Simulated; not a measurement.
# NiCo4Ho, PBE: a self-consistent calculation at fixed positions

Program: an electronic-structure code (development build), plane waves with its own PAW datasets. The cell is a crystal's, with a point defect. It was generated, and needn't be a real material.

## Input

Lengths are in Å, energies in eV and positions fractional. Keys for the starting density, mixing and convergence are left out.

```yaml
crystal:
  lattice:
    - [4.99013, 0.015297, -0.000436]
    - [-2.481817, 4.301028, 0.000738]
    - [-0.000358, 0.000493, 4.097682]
  atoms:
    - { symbol: Ni, position: [0.447352, 0.950572, 0.487123] }
    - { symbol: Co, position: [0.510547, 0.500271, 0.445325] }
    - { symbol: Co, position: [0.96882, 0.490426, 0.482776] }
    - { symbol: Ho, position: [0.982854, 0.941492, 0.04814] }
    - { symbol: Co, position: [0.366078, 0.679531, 0.012137] }
    - { symbol: Co, position: [0.672338, 0.269954, 0.997195] }
kpoints:
  mp_grid: { grid: [4, 4, 5], shift: [0.5, 0.0, 0.0] }
magnetization:
  spin_polarized: false
scf:
  occupations: { method: fermi_dirac, width: 0.0289 }
  lower_state_search: "off"
hamiltonian:
  pseudopotentials: { kind: paw }
  xc: pbe
basis:
  ecutwfc: 420
```

## Result

- Free energy: -37659.6457 eV per cell, -6276.6076 eV per atom (its zero depends on the PAW datasets)
- Energy extrapolated to zero smearing: -37659.5819 eV per cell
- Valence electrons: 107
- k-points at the start of the run: 40
- Spin: not polarised

Electrons near each atom are the smooth valence density's integral over a sphere (radii in Å: Ni 1.38, Co 1.39, Ho 1.40). The spheres may overlap, only waves up to 11 Å⁻¹ are summed, and the values aren't ionic charges.

| Atom | Electrons |
|---|---|
| Ni 1 | 17.89 |
| Co 2 | 16.78 |
| Co 3 | 16.78 |
| Ho 4 | 19.02 |
| Co 5 | 16.84 |
| Co 6 | 16.73 |

Long-wave Fourier components of the smooth valence density, as its integral over the cell times exp(-iG·r), in electrons:

| h k l | d, Å | Re | Im |
|---|---|---|---|
| 1 0 0 | 4.330 | -15.0 | 2.55 |
| 0 1 0 | 4.309 | -6.86 | 8.60 |
| 1 -1 0 | 4.307 | -17.0 | -2.46 |
| 0 0 1 | 4.098 | 1.07 | -13.3 |
| 1 0 -1 | 2.976 | 11.2 | 3.85 |
| 1 0 1 | 2.976 | 10.6 | 4.79 |
| 0 1 1 | 2.970 | 19.3 | 1.26 |
| 1 -1 -1 | 2.969 | 11.9 | 9.19 |
| 0 1 -1 | 2.969 | 13.7 | -1.10 |
| 1 -1 1 | 2.968 | 10.9 | -1.74 |
| 1 1 0 | 2.496 | 22.3 | -4.83 |
| 2 -1 0 | 2.495 | 21.9 | -8.55 |
| 1 -2 0 | 2.483 | 16.5 | -10.6 |
| 2 0 0 | 2.165 | 31.4 | 13.2 |

This state isn't known to be the ground state.
